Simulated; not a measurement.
# Sc, r2SCAN: a self-consistent calculation at fixed positions

Program: an electronic-structure code (development build), plane waves with its own PAW datasets. The system is an isolated atom, molecule or cluster in a periodic box.

## Input

Lengths are in Å, energies in eV and positions fractional. Keys for the starting density, mixing and convergence are left out.

```yaml
crystal:
  lattice:
    - [7.043183, 0.0, 0.0]
    - [0.0, 7.043183, 0.0]
    - [0.0, 0.0, 7.043183]
  atoms:
    - { symbol: Sc, position: [0.5, 0.5, 0.5], spin: 1.0 }
kpoints:
  mp_grid: { grid: [1, 1, 1], shift: [0.0, 0.0, 0.0] }
magnetization:
  spin_polarized: true
scf:
  occupations: { method: gaussian, width: 0.1268 }
hamiltonian:
  pseudopotentials: { kind: paw }
  xc: r2scan
basis:
  ecutwfc: 500
```

## Result

- Free energy: -2137.1259 eV per cell, -2137.1259 eV per atom (its zero depends on the PAW datasets)
- Energy extrapolated to zero smearing: -2137.1259 eV per cell
- Valence electrons: 11
- k-points at the start of the run: 1 (the crystal's symmetry wasn't imposed)
- Spin: collinear
- Total spin moment of the cell: about 1.0 μB

Electrons near each atom are the smooth valence density's integral over a sphere (radii in Å: Sc 1.40). The spheres may overlap, only waves up to 11 Å⁻¹ are summed, and the values aren't ionic charges. The spin moments are the program's own, from other spheres that don't overlap.

| Atom | Electrons | Spin moment, μB |
|---|---|---|
| Sc 1 | 9.22 | 1.01 |

Long-wave Fourier components of the smooth valence density, as its integral over the cell times exp(-iG·r), in electrons:

| h k l | d, Å | Re | Im |
|---|---|---|---|
| 0 0 1 | 7.043 | -9.42 | 0.00 |
| 0 1 0 | 7.043 | -9.42 | 0.00 |
| 1 0 0 | 7.043 | -9.43 | 0.00 |
| 0 1 1 | 4.980 | 8.37 | 0.00 |
| 0 1 -1 | 4.980 | 8.37 | 0.00 |
| 1 0 1 | 4.980 | 8.41 | 0.00 |
| 1 0 -1 | 4.980 | 8.41 | 0.00 |
| 1 1 0 | 4.980 | 8.41 | 0.00 |
| 1 -1 0 | 4.980 | 8.41 | 0.00 |
| 1 1 1 | 4.066 | -7.63 | 0.00 |
| 1 1 -1 | 4.066 | -7.63 | 0.00 |
| 1 -1 1 | 4.066 | -7.63 | 0.00 |
| 1 -1 -1 | 4.066 | -7.63 | 0.00 |
| 0 0 2 | 3.522 | 7.11 | 0.00 |

This state isn't known to be the ground state.
